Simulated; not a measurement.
# F6Cs2CuK, r2SCAN +U: a self-consistent calculation at fixed positions

Program: an electronic-structure code (development build), plane waves with its own PAW datasets. The cell is a known structure type with other elements put in, at an estimated volume. It was generated, and needn't be a real material.

## Input

Lengths are in Å, energies in eV and positions fractional. Keys for the starting density, mixing and convergence are left out.

```yaml
crystal:
  lattice:
    - [0.0, 6.168611, 0.0]
    - [6.168611, 0.0, 0.0]
    - [3.084305, 3.084305, -4.521735]
  atoms:
    - { symbol: F, position: [0.218, 0.218, 0.564], spin: 0.0 }
    - { symbol: F, position: [0.782, 0.782, 0.436], spin: 0.0 }
    - { symbol: F, position: [0.21, 0.21, 0.0], spin: 0.0 }
    - { symbol: F, position: [0.21, 0.79, 0.0], spin: 0.0 }
    - { symbol: F, position: [0.79, 0.79, 0.0], spin: 0.0 }
    - { symbol: F, position: [0.79, 0.21, 0.0], spin: 0.0 }
    - { symbol: Cs, position: [0.25, 0.75, 0.5], spin: 0.0 }
    - { symbol: Cs, position: [0.75, 0.25, 0.5], spin: 0.0 }
    - { symbol: Cu, position: [0.0, 0.0, 0.0], spin: 1.0 }
    - { symbol: K, position: [0.5, 0.5, 0.0], spin: 0.0 }
kpoints:
  mp_grid: { grid: [4, 4, 4], shift: [0.0, 0.0, 0.0] }
magnetization:
  spin_polarized: true
scf:
  occupations: { method: cold, width: 0.0227 }
hamiltonian:
  pseudopotentials: { kind: paw }
  xc: r2scan
  hubbard:
    projectors: all-electron-ortho-atomic
    sites: [{ species: Cu, l: d, u: 3.16, j: 0.9 }]
    double_counting: amf
basis:
  ecutwfc: 500
```

## Result

- Free energy: -24413.1712 eV per cell, -2441.3171 eV per atom (its zero depends on the PAW datasets)
- Energy extrapolated to zero smearing: -24413.1712 eV per cell
- Valence electrons: 88
- k-points at the start of the run: 36 (the crystal's symmetry wasn't imposed)
- Spin: collinear
- Total spin moment of the cell: about 2.0 μB

Electrons near each atom are the smooth valence density's integral over a sphere (radii in Å: F 0.96, Cs 1.40, Cu 1.40, K 1.40). The spheres may overlap, only waves up to 11 Å⁻¹ are summed, and the values aren't ionic charges. The spin moments are the program's own, from other spheres that don't overlap.

| Atom | Electrons | Spin moment, μB |
|---|---|---|
| F 1 | 6.72 | 0.12 |
| F 2 | 6.72 | 0.12 |
| F 3 | 6.75 | 0.10 |
| F 4 | 6.75 | 0.10 |
| F 5 | 6.75 | 0.10 |
| F 6 | 6.75 | 0.10 |
| Cs 7 | 6.71 | 0.00 |
| Cs 8 | 6.71 | 0.00 |
| Cu 9 | 19.76 | 1.31 |
| K 10 | 7.91 | 0.01 |

Eigenvalues of the Hubbard occupation matrices (spin up; spin down):

- Cu 9 3d: 0.99 0.99 0.99 0.99 0.99; 0.37 0.38 0.99 0.99 0.99

Long-wave Fourier components of the smooth valence density, as the integral over the cell of the density times exp(-iG·r), in electrons:

| h k l | d, Å | Re | Im |
|---|---|---|---|
| 0 1 0 | 5.096 | 18.8 | 0.00 |
| 1 0 0 | 5.096 | 18.8 | 0.00 |
| 0 1 1 | 5.096 | 18.8 | 0.00 |
| 1 0 1 | 5.096 | 18.8 | 0.00 |
| 0 0 1 | 4.522 | 26.1 | 0.00 |
| 1 -1 0 | 4.362 | 26.6 | 0.00 |
| 1 1 1 | 4.362 | 26.6 | 0.00 |
| 1 1 0 | 3.139 | 17.2 | 0.00 |
| 1 -1 1 | 3.139 | 17.2 | 0.00 |
| 1 -1 -1 | 3.139 | 17.2 | 0.00 |
| 1 1 2 | 3.139 | 17.2 | 0.00 |
| 0 2 1 | 3.084 | 17.3 | 0.00 |
| 2 0 1 | 3.084 | 17.3 | 0.00 |
| 0 1 -1 | 2.708 | 8.18 | 0.00 |

This state isn't known to be the ground state.
